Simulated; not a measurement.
# MgS, PBE: a self-consistent calculation at fixed positions

Program: an electronic-structure code (development build), plane waves with its own PAW datasets. The cell is a known structure type with other elements put in, then strained and with its atoms displaced. It was generated, and needn't be a real material.

## Input

Lengths are in Å, energies in eV and positions fractional. Keys for the starting density, mixing and convergence are left out.

```yaml
crystal:
  lattice:
    - [0.000754, 2.824788, 2.824339]
    - [2.824068, 0.000505, 2.824588]
    - [2.824558, 2.825527, 1.5e-05]
  atoms:
    - { symbol: Mg, position: [0.015162, 0.966584, 0.03117] }
    - { symbol: S, position: [0.552873, 0.50239, 0.540734] }
kpoints:
  mp_grid: { grid: [6, 6, 6], shift: [0.0, 0.0, 0.0] }
magnetization:
  spin_polarized: false
scf:
  occupations: { method: fermi_dirac }
  lower_state_search: "off"
hamiltonian:
  pseudopotentials: { kind: paw }
  xc: pbe
basis:
  ecutwfc: 420
```

## Result

- Free energy: -2828.3733 eV per cell, -1414.1867 eV per atom (its zero depends on the PAW datasets)
- Energy extrapolated to zero smearing: -2828.3733 eV per cell
- Valence electrons: 16
- k-points at the start of the run: 112
- Spin: not polarised

Electrons near each atom are the smooth valence density's integral over a sphere (radii in Å: Mg 1.40, S 1.32). The spheres may overlap, only waves up to 11 Å⁻¹ are summed, and the values aren't ionic charges.

| Atom | Electrons |
|---|---|
| Mg 1 | 8.65 |
| S 2 | 5.29 |

Long-wave Fourier components of the smooth valence density, as its integral over the cell times exp(-iG·r), in electrons:

| h k l | d, Å | Re | Im |
|---|---|---|---|
| 1 1 1 | 3.262 | 4.74 | 1.22 |
| 0 0 1 | 3.262 | 4.15 | -0.63 |
| 0 1 0 | 3.261 | 4.03 | 1.59 |
| 1 0 0 | 3.261 | 4.33 | 0.34 |
| 1 0 1 | 2.825 | 8.51 | -3.26 |
| 1 1 0 | 2.825 | 9.01 | 0.00 |
| 0 1 1 | 2.824 | 9.10 | -0.52 |
| 1 1 2 | 1.998 | 6.04 | -2.13 |
| 0 1 -1 | 1.997 | 6.02 | 2.45 |
| 2 1 1 | 1.997 | 6.12 | -1.60 |
| 1 2 1 | 1.997 | 6.32 | 0.32 |
| 1 0 -1 | 1.997 | 6.47 | 0.53 |
| 1 -1 0 | 1.997 | 6.21 | -1.96 |
| 1 0 2 | 1.704 | 4.41 | -2.27 |

This state isn't known to be the ground state.
